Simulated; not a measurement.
# KZn4P3, PBE: a self-consistent calculation at fixed positions

Program: an electronic-structure code (development build), plane waves with its own PAW datasets. The cell is a slab in vacuum. It was generated, and needn't be a real material.

## Input

Lengths are in Å, energies in eV and positions fractional. Keys for the starting density, mixing and convergence are left out.

```yaml
crystal:
  lattice:
    - [4.121611, 0.0, 0.0]
    - [-2.254353, -10.90782, 0.0]
    - [0.0, 0.0, 19.83511625]
  atoms:
    - { symbol: K, position: [0.032184, 0.533403, 0.5714671] }
    - { symbol: Zn, position: [0.944002, 0.286173, 0.46413947] }
    - { symbol: Zn, position: [0.664768, 0.747115, 0.49863577] }
    - { symbol: Zn, position: [0.245473, 0.909159, 0.42853291] }
    - { symbol: Zn, position: [0.319387, 0.119641, 0.53835241] }
    - { symbol: P, position: [0.149, 0.695855, 0.44225033] }
    - { symbol: P, position: [0.452844, 0.338911, 0.52207294] }
    - { symbol: P, position: [0.791394, 0.015911, 0.4841198] }
kpoints:
  mp_grid: { grid: [5, 2, 1], shift: [0.5, 0.0, 0.0] }
magnetization:
  spin_polarized: false
scf:
  occupations: { method: cold, width: 0.0456 }
  lower_state_search: "off"
hamiltonian:
  pseudopotentials: { kind: paw }
  xc: pbe
efield:
  axis: 3
  dipole_correction: true
basis:
  ecutwfc: 420
```

## Result

- Free energy: -17079.5810 eV per cell, -2134.9476 eV per atom (its zero depends on the PAW datasets)
- Energy extrapolated to zero smearing: -17079.5810 eV per cell
- Valence electrons: 72
- k-points at the start of the run: 6
- Spin: not polarised

Electrons near each atom are the smooth valence density's integral over a sphere (radii in Å: K 1.40, Zn 1.40, P 1.39). The spheres may overlap, only waves up to 11 Å⁻¹ are summed, and the values aren't ionic charges.

| Atom | Electrons |
|---|---|
| K 1 | 7.86 |
| Zn 2 | 11.06 |
| Zn 3 | 11.15 |
| Zn 4 | 11.09 |
| Zn 5 | 11.08 |
| P 6 | 4.37 |
| P 7 | 4.42 |
| P 8 | 4.32 |

Long-wave Fourier components of the smooth valence density, as its integral over the cell times exp(-iG·r), in electrons:

| h k l | d, Å | Re | Im |
|---|---|---|---|
| 0 0 1 | 19.835 | -68.0 | -2.89 |
| 0 1 0 | 10.908 | 7.78 | 0.32 |
| 0 0 2 | 9.918 | 57.0 | 5.10 |
| 0 1 1 | 9.558 | -3.94 | -5.04 |
| 0 1 -1 | 9.558 | -11.0 | 5.42 |
| 0 1 2 | 7.338 | 0.49 | 7.38 |
| 0 1 -2 | 7.338 | 12.8 | -10.3 |
| 0 0 3 | 6.612 | -41.8 | -6.19 |
| 0 1 3 | 5.654 | 1.91 | -6.95 |
| 0 1 -3 | 5.654 | -12.5 | 12.7 |
| 0 2 0 | 5.454 | -9.24 | 0.71 |
| 0 2 1 | 5.259 | 17.1 | 3.28 |
| 0 2 -1 | 5.259 | 2.51 | -4.02 |
| 0 0 4 | 4.959 | 25.6 | 6.07 |

This state isn't known to be the ground state.
